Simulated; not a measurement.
# Au3LuB, PBE: a self-consistent calculation at fixed positions

Program: an electronic-structure code (development build), plane waves with its own PAW datasets. The cell is a known structure type with other elements put in, then strained and with its atoms displaced. It was generated, and needn't be a real material.

## Input

Lengths are in Å, energies in eV and positions fractional. Keys for the starting density, mixing and convergence are left out.

```yaml
crystal:
  lattice:
    - [4.28133, -0.011836, -0.007176]
    - [-0.011836, 4.283556, -0.007256]
    - [-0.007176, -0.007256, 4.260206]
  atoms:
    - { symbol: Au, position: [0.966037, 0.491756, 0.539362] }
    - { symbol: Au, position: [0.521145, 0.04213, 0.493621] }
    - { symbol: Au, position: [0.501763, 0.469226, 0.994841] }
    - { symbol: Lu, position: [0.015371, 0.015159, 0.999496] }
    - { symbol: B, position: [0.521322, 0.513086, 0.530994] }
kpoints:
  mp_grid: { grid: [4, 4, 4], shift: [0.0, 0.5, 0.5] }
magnetization:
  spin_polarized: false
scf:
  occupations: { method: fermi_dirac }
  lower_state_search: "off"
hamiltonian:
  pseudopotentials: { kind: paw }
  xc: pbe
basis:
  ecutwfc: 420
```

## Result

- Free energy: -54335.7149 eV per cell, -10867.1430 eV per atom (its zero depends on the PAW datasets)
- Energy extrapolated to zero smearing: -54335.6890 eV per cell
- Valence electrons: 85
- k-points at the start of the run: 32
- Spin: not polarised

Electrons near each atom are the smooth valence density's integral over a sphere (radii in Å: Au 1.40, Lu 1.40, B 1.15). The spheres may overlap, only waves up to 11 Å⁻¹ are summed, and the values aren't ionic charges.

| Atom | Electrons |
|---|---|
| Au 1 | 18.30 |
| Au 2 | 18.25 |
| Au 3 | 18.27 |
| Lu 4 | 22.92 |
| B 5 | 3.67 |

Long-wave Fourier components of the smooth valence density, as its integral over the cell times exp(-iG·r), in electrons:

| h k l | d, Å | Re | Im |
|---|---|---|---|
| 0 1 0 | 4.284 | 3.13 | -9.24 |
| 1 0 0 | 4.281 | 3.09 | 3.57 |
| 0 0 1 | 4.260 | 3.92 | 3.97 |
| 1 -1 0 | 3.037 | 6.82 | -5.94 |
| 0 1 -1 | 3.026 | 6.90 | 3.57 |
| 1 0 -1 | 3.025 | 7.80 | -8.42 |
| 1 1 0 | 3.020 | 7.59 | -0.01 |
| 0 1 1 | 3.015 | 7.07 | -4.32 |
| 1 0 1 | 3.015 | 6.60 | -3.01 |
| 1 -1 1 | 2.473 | 42.5 | -0.47 |
| 1 -1 -1 | 2.473 | 41.6 | 2.26 |
| 1 1 -1 | 2.469 | 40.1 | -0.84 |
| 1 1 1 | 2.458 | 41.5 | -3.50 |
| 0 2 0 | 2.142 | 35.6 | -2.82 |

This state isn't known to be the ground state.
